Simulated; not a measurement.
# Pt2Mn2Sb2, PBE: a self-consistent calculation at fixed positions

Program: an electronic-structure code (development build), plane waves with its own PAW datasets. The cell is strained, with displaced atoms. It was generated, and needn't be a real material.

## Input

Lengths are in Å, energies in eV and positions fractional. Keys for the starting density, mixing and convergence are left out.

```yaml
crystal:
  lattice:
    - [-3.239961, -0.003694, 2.950075]
    - [3.280685, -0.012239, 2.990799]
    - [-0.008545, 6.354524, -0.015933]
  atoms:
    - { symbol: Pt, position: [0.998513, 0.491048, 0.252855] }
    - { symbol: Pt, position: [0.49964, 0.005253, 0.751936] }
    - { symbol: Mn, position: [0.003665, 0.001095, 0.001389] }
    - { symbol: Mn, position: [0.502986, 0.503909, 0.498131] }
    - { symbol: Sb, position: [0.000895, 0.003038, 0.497061] }
    - { symbol: Sb, position: [0.502317, 0.49994, 0.007868] }
kpoints:
  mp_grid: { grid: [4, 4, 3], shift: [0.0, 0.5, 0.0] }
magnetization:
  spin_polarized: false
scf:
  occupations: { method: fermi_dirac }
  lower_state_search: "off"
hamiltonian:
  pseudopotentials: { kind: paw }
  xc: pbe
basis:
  ecutwfc: 420
```

## Result

- Free energy: -45810.6169 eV per cell, -7635.1028 eV per atom (its zero depends on the PAW datasets)
- Energy extrapolated to zero smearing: -45810.3156 eV per cell
- Valence electrons: 96
- k-points at the start of the run: 24
- Spin: not polarised

Electrons near each atom are the smooth valence density's integral over a sphere (radii in Å: Pt 1.40, Mn 1.40, Sb 1.40). The spheres may overlap, only waves up to 11 Å⁻¹ are summed, and the values aren't ionic charges.

| Atom | Electrons |
|---|---|
| Pt 1 | 17.13 |
| Pt 2 | 17.07 |
| Mn 3 | 14.21 |
| Mn 4 | 14.21 |
| Sb 5 | 13.14 |
| Sb 6 | 13.14 |

Long-wave Fourier components of the smooth valence density, as its integral over the cell times exp(-iG·r), in electrons:

| h k l | d, Å | Re | Im |
|---|---|---|---|
| 0 0 1 | 6.354 | -0.10 | -1.16 |
| 0 1 0 | 4.420 | 0.02 | -1.27 |
| 1 0 0 | 4.363 | 0.00 | 0.15 |
| 0 1 -1 | 3.638 | 3.37 | -25.8 |
| 0 1 1 | 3.619 | 2.80 | 25.3 |
| 1 0 -1 | 3.600 | 2.19 | 24.5 |
| 1 0 1 | 3.593 | 2.50 | -25.0 |
| 1 -1 0 | 3.260 | 17.3 | 0.01 |
| 0 0 2 | 3.177 | 17.1 | 0.19 |
| 1 1 0 | 2.970 | 16.7 | -1.48 |
| 1 -1 1 | 2.904 | 0.91 | -1.28 |
| 1 -1 -1 | 2.898 | -0.81 | 0.33 |
| 1 1 -1 | 2.696 | 1.01 | 0.99 |
| 1 1 1 | 2.686 | -0.90 | -0.54 |

This state isn't known to be the ground state.
